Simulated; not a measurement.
# Cs2Yb2Pb4, PBE with spin-orbit coupling: a self-consistent calculation at fixed positions

Program: an electronic-structure code (development build), plane waves with its own PAW datasets. The cell is a known structure type with other elements put in, then strained and with its atoms displaced. It was generated, and needn't be a real material.

## Input

Lengths are in Å, energies in eV and positions fractional. Keys for the starting density, mixing and convergence are left out.

```yaml
crystal:
  lattice:
    - [2.142075, 3.700767, 0.001779]
    - [-2.119859, 3.68794, -0.032702]
    - [0.137031, -0.07095, 16.964583]
  atoms:
    - { symbol: Cs, position: [0.228506, 0.343511, 0.24737] }
    - { symbol: Cs, position: [0.581986, 0.63388, 0.759622] }
    - { symbol: Yb, position: [0.036923, 0.908684, 0.994202] }
    - { symbol: Yb, position: [0.925049, 0.075197, 0.503148] }
    - { symbol: Pb, position: [0.364948, 0.252405, 0.596136] }
    - { symbol: Pb, position: [0.630561, 0.713922, 0.071098] }
    - { symbol: Pb, position: [0.292667, 0.295006, 0.898814] }
    - { symbol: Pb, position: [0.672585, 0.70432, 0.406946] }
kpoints:
  mp_grid: { grid: [5, 5, 1], shift: [0.5, 0.0, 0.0] }
magnetization:
  noncollinear: true
  spin_orbit: true
scf:
  occupations: { method: cold, width: 0.2088 }
hamiltonian:
  pseudopotentials: { kind: paw_fr }
  xc: pbe
basis:
  ecutwfc: 420
```

## Result

- Free energy: -86749.1246 eV per cell, -10843.6406 eV per atom (its zero depends on the PAW datasets)
- Energy extrapolated to zero smearing: -86749.2286 eV per cell
- Valence electrons: 122
- k-points at the start of the run: 13
- Spin: spinor wavefunctions, with every site's spin moment under 0.01 μB

Electrons near each atom are the smooth valence density's integral over a sphere (radii in Å: Cs 1.40, Yb 1.40, Pb 1.40). The spheres may overlap, only waves up to 11 Å⁻¹ are summed, and the values aren't ionic charges.

| Atom | Electrons |
|---|---|
| Cs 1 | 6.71 |
| Cs 2 | 6.74 |
| Yb 3 | 22.38 |
| Yb 4 | 22.26 |
| Pb 5 | 12.25 |
| Pb 6 | 12.33 |
| Pb 7 | 12.26 |
| Pb 8 | 12.22 |

Long-wave Fourier components of the smooth valence density, as its integral over the cell times exp(-iG·r), in electrons:

| h k l | d, Å | Re | Im |
|---|---|---|---|
| 0 0 1 | 16.962 | 1.33 | 3.76 |
| 0 0 2 | 8.481 | 51.4 | 3.50 |
| 0 0 3 | 5.654 | 2.19 | 3.10 |
| 0 0 4 | 4.241 | 23.0 | -3.18 |
| 1 0 0 | 3.701 | 12.1 | 1.08 |
| 1 1 0 | 3.694 | 6.53 | 0.84 |
| 0 1 0 | 3.682 | 19.2 | 1.01 |
| 1 0 1 | 3.624 | 12.2 | -17.5 |
| 1 1 -1 | 3.616 | 6.22 | 0.27 |
| 0 1 -1 | 3.612 | -14.7 | 18.3 |
| 1 0 -1 | 3.609 | -7.69 | -11.6 |
| 1 1 1 | 3.603 | -8.03 | 6.20 |
| 0 1 1 | 3.584 | 9.25 | 20.5 |
| 1 0 2 | 3.405 | 27.7 | 12.1 |

A later search on this cell and these settings reached a state 1.5 meV per atom lower, so the state above isn't the ground state.
